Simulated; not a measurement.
# Rb2F8Co2, a composed functional: a self-consistent calculation at fixed positions

Program: an electronic-structure code (development build), plane waves with its own PAW datasets. The cell is a known structure type with other elements put in, then strained and with its atoms displaced. It was generated, and needn't be a real material.

## Input

Lengths are in Å, energies in eV and positions fractional. Keys for the starting density, mixing and convergence are left out.

```yaml
crystal:
  lattice:
    - [-0.178057, 6.071109, -0.052224]
    - [5.848096, -0.178057, 0.24173]
    - [2.603264, 2.996595, -5.514153]
  atoms:
    - { symbol: Rb, position: [0.228235, 0.243084, 0.502792] }
    - { symbol: Rb, position: [0.766698, 0.752546, 0.476761] }
    - { symbol: F, position: [0.780723, 0.279628, 0.748355] }
    - { symbol: F, position: [0.30648, 0.463839, 0.752831] }
    - { symbol: F, position: [0.479886, 0.940033, 0.718056] }
    - { symbol: F, position: [0.012861, 0.773219, 0.738907] }
    - { symbol: F, position: [0.682021, 0.544272, 0.222229] }
    - { symbol: F, position: [0.221782, 0.744518, 0.238113] }
    - { symbol: F, position: [0.086728, 0.223384, 0.213452] }
    - { symbol: F, position: [0.545215, 0.044598, 0.206098] }
    - { symbol: Co, position: [0.485164, 0.991062, 0.990867] }
    - { symbol: Co, position: [0.991237, 0.509473, 0.970092] }
kpoints:
  mp_grid: { grid: [4, 4, 3], shift: [0.0, 0.0, 0.0] }
magnetization:
  spin_polarized: false
scf:
  occupations: { method: gaussian, width: 0.0151 }
  lower_state_search: "off"
hamiltonian:
  pseudopotentials: { kind: paw }
  xc:
    exchange: { pbe: { weight: 1.0, kappa: 1.007, mu: 0.2057 } }
    correlation: pbesol
basis:
  ecutwfc: 420
```

## Result

- Free energy: -23265.6071 eV per cell, -1938.8006 eV per atom (its zero depends on the PAW datasets)
- Energy extrapolated to zero smearing: -23265.6022 eV per cell
- Valence electrons: 108
- k-points at the start of the run: 26
- Spin: not polarised

Electrons near each atom are the smooth valence density's integral over a sphere (radii in Å: Rb 1.40, F 0.96, Co 1.39). The spheres may overlap, only waves up to 11 Å⁻¹ are summed, and the values aren't ionic charges.

| Atom | Electrons |
|---|---|
| Rb 1 | 7.55 |
| Rb 2 | 7.54 |
| F 3 | 6.62 |
| F 4 | 6.63 |
| F 5 | 6.63 |
| F 6 | 6.69 |
| F 7 | 6.62 |
| F 8 | 6.67 |
| F 9 | 6.60 |
| F 10 | 6.67 |
| Co 11 | 17.04 |
| Co 12 | 16.66 |

Long-wave Fourier components of the smooth valence density, as its integral over the cell times exp(-iG·r), in electrons:

| h k l | d, Å | Re | Im |
|---|---|---|---|
| 0 0 1 | 5.594 | 19.2 | 3.16 |
| 1 0 1 | 5.361 | -1.87 | 2.77 |
| 0 1 0 | 5.349 | 0.67 | 2.69 |
| 1 0 0 | 5.300 | -1.59 | -3.67 |
| 0 1 1 | 5.002 | -0.49 | -3.54 |
| 1 -1 0 | 4.329 | -29.0 | -2.37 |
| 1 1 1 | 4.083 | -30.4 | -2.44 |
| 1 -1 1 | 3.547 | -36.6 | -9.48 |
| 1 1 0 | 3.376 | -33.5 | -2.55 |
| 1 -1 -1 | 3.312 | -32.9 | 6.04 |
| 0 1 -1 | 3.264 | -0.58 | 2.59 |
| 1 1 2 | 3.225 | -39.3 | -5.54 |
| 1 0 2 | 3.196 | 1.06 | 8.14 |
| 1 0 -1 | 3.157 | -1.07 | -2.80 |

This state isn't known to be the ground state.
